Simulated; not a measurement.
# Fe4Cr4P4, a composed functional: a self-consistent calculation at fixed positions

Program: an electronic-structure code (development build), plane waves with its own PAW datasets. The cell is a slab in vacuum. It was generated, and needn't be a real material.

## Input

Lengths are in Å, energies in eV and positions fractional. Keys for the starting density, mixing and convergence are left out.

```yaml
crystal:
  lattice:
    - [3.53747, 0.0, 0.0]
    - [-0.144479, -8.835171, 0.0]
    - [0.0, 0.0, 20.3844163]
  atoms:
    - { symbol: Fe, position: [0.173625, 0.408099, 0.51304012] }
    - { symbol: Fe, position: [0.735571, 0.752849, 0.54805523] }
    - { symbol: Fe, position: [0.272494, 0.811222, 0.45796074] }
    - { symbol: Fe, position: [0.808368, 0.17136, 0.50610005] }
    - { symbol: Cr, position: [0.302449, 0.107224, 0.41698521] }
    - { symbol: Cr, position: [0.749628, 0.613765, 0.44188216] }
    - { symbol: Cr, position: [0.309066, 0.011607, 0.55948163] }
    - { symbol: Cr, position: [0.692792, 0.457745, 0.56536261] }
    - { symbol: P, position: [0.268235, 0.235563, 0.5830148] }
    - { symbol: P, position: [0.722712, 0.971245, 0.48891609] }
    - { symbol: P, position: [0.178034, 0.639142, 0.52462235] }
    - { symbol: P, position: [0.682927, 0.337169, 0.43405269] }
kpoints:
  mp_grid: { grid: [5, 2, 1], shift: [0.5, 0.0, 0.0] }
magnetization:
  spin_polarized: false
scf:
  occupations: { method: fermi_dirac }
  lower_state_search: "off"
hamiltonian:
  pseudopotentials: { kind: paw }
  xc:
    exchange: { pbe: { weight: 1.0, kappa: 0.738, mu: 0.1031 } }
    correlation: { pbe: { weight: 1.0, beta: 0.064 } }
efield:
  axis: 3
  dipole_correction: true
basis:
  ecutwfc: 420
```

## Result

- Free energy: -34022.7903 eV per cell, -2835.2325 eV per atom (its zero depends on the PAW datasets)
- Energy extrapolated to zero smearing: -34022.4076 eV per cell
- Valence electrons: 140
- k-points at the start of the run: 6
- Spin: not polarised

Electrons near each atom are the smooth valence density's integral over a sphere (radii in Å: Fe 1.40, Cr 1.40, P 1.39). The spheres may overlap, only waves up to 11 Å⁻¹ are summed, and the values aren't ionic charges.

| Atom | Electrons |
|---|---|
| Fe 1 | 17.11 |
| Fe 2 | 16.48 |
| Fe 3 | 16.29 |
| Fe 4 | 17.05 |
| Cr 5 | 13.15 |
| Cr 6 | 13.43 |
| Cr 7 | 13.97 |
| Cr 8 | 13.91 |
| P 9 | 5.17 |
| P 10 | 6.37 |
| P 11 | 6.24 |
| P 12 | 4.78 |

Long-wave Fourier components of the smooth valence density, as its integral over the cell times exp(-iG·r), in electrons:

| h k l | d, Å | Re | Im |
|---|---|---|---|
| 0 0 1 | 20.384 | -131 | 2.12 |
| 0 0 2 | 10.192 | 107 | -4.44 |
| 0 1 0 | 8.835 | 0.82 | -0.34 |
| 0 1 1 | 8.107 | 1.04 | -3.86 |
| 0 1 -1 | 8.107 | -1.59 | 3.29 |
| 0 0 3 | 6.795 | -73.8 | 7.04 |
| 0 1 2 | 6.676 | -3.89 | 7.69 |
| 0 1 -2 | 6.676 | 1.61 | -4.48 |
| 0 1 3 | 5.386 | 7.24 | -9.15 |
| 0 1 -3 | 5.386 | -1.58 | 4.63 |
| 0 0 4 | 5.096 | 39.3 | -9.77 |
| 0 2 0 | 4.418 | -2.34 | -7.05 |
| 0 1 4 | 4.414 | -10.4 | 6.84 |
| 0 1 -4 | 4.414 | 2.20 | -5.02 |

This state isn't known to be the ground state.
